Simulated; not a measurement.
# O8Cr2N2, r2SCAN: a self-consistent calculation at fixed positions

Program: an electronic-structure code (development build), plane waves with its own PAW datasets. The cell is a known structure type with other elements put in, at an estimated volume. It was generated, and needn't be a real material.

## Input

Lengths are in Å, energies in eV and positions fractional. Keys for the starting density, mixing and convergence are left out.

```yaml
crystal:
  lattice:
    - [4.64431948, 0.0, 0.0]
    - [0.0, 5.55005726, 0.0]
    - [0.07354798, 0.0, 4.7882838]
  atoms:
    - { symbol: O, position: [0.2528, 0.3776, 0.108] }
    - { symbol: O, position: [0.7472, 0.3776, 0.392] }
    - { symbol: O, position: [0.7472, 0.6224, 0.892] }
    - { symbol: O, position: [0.2528, 0.6224, 0.608] }
    - { symbol: O, position: [0.21, 0.0987, 0.5568] }
    - { symbol: O, position: [0.79, 0.0987, 0.9432] }
    - { symbol: O, position: [0.79, 0.9013, 0.4432] }
    - { symbol: O, position: [0.21, 0.9013, 0.0568] }
    - { symbol: Cr, position: [0.5, 0.6804, 0.25] }
    - { symbol: Cr, position: [0.5, 0.3196, 0.75] }
    - { symbol: "N", position: [0.0, 0.1815, 0.25] }
    - { symbol: "N", position: [0.0, 0.8185, 0.75] }
kpoints:
  mp_grid: { grid: [4, 3, 4], shift: [0.5, 0.0, 0.5] }
magnetization:
  spin_polarized: false
scf:
  occupations: { method: methfessel_paxton, width: 0.0158 }
  lower_state_search: "off"
hamiltonian:
  pseudopotentials: { kind: paw }
  xc: r2scan
basis:
  ecutwfc: 500
```

## Result

- Free energy: -12056.0944 eV per cell, -1004.6745 eV per atom (its zero depends on the PAW datasets)
- Energy extrapolated to zero smearing: -12056.0942 eV per cell
- Valence electrons: 86
- k-points at the start of the run: 16
- Spin: not polarised

Electrons near each atom are the smooth valence density's integral over a sphere (radii in Å: O 0.95, Cr 1.40, N 1.02). The spheres may overlap, only waves up to 11 Å⁻¹ are summed, and the values aren't ionic charges.

| Atom | Electrons |
|---|---|
| O 1 | 5.50 |
| O 2 | 5.50 |
| O 3 | 5.50 |
| O 4 | 5.50 |
| O 5 | 5.40 |
| O 6 | 5.40 |
| O 7 | 5.40 |
| O 8 | 5.40 |
| Cr 9 | 13.23 |
| Cr 10 | 13.23 |
| N 11 | 4.27 |
| N 12 | 4.27 |

Long-wave Fourier components of the smooth valence density, as its integral over the cell times exp(-iG·r), in electrons:

| h k l | d, Å | Re | Im |
|---|---|---|---|
| 0 1 0 | 5.550 | -4.55 | 0.00 |
| 1 0 0 | 4.644 | -9.87 | 0.00 |
| 0 1 1 | 3.626 | 7.70 | 0.00 |
| 0 1 -1 | 3.626 | -7.70 | 0.00 |
| 1 1 0 | 3.562 | 15.4 | 0.00 |
| 1 -1 0 | 3.562 | 15.4 | 0.00 |
| 1 1 1 | 2.874 | -20.4 | 0.00 |
| 1 -1 1 | 2.874 | 20.4 | 0.00 |
| 1 1 -1 | 2.842 | 19.6 | 0.00 |
| 1 -1 -1 | 2.842 | -19.6 | 0.00 |
| 0 2 0 | 2.775 | -8.76 | 0.00 |
| 0 2 1 | 2.401 | -1.64 | 0.00 |
| 0 2 -1 | 2.401 | 1.64 | 0.00 |
| 0 0 2 | 2.394 | -6.09 | 0.00 |

This state isn't known to be the ground state.
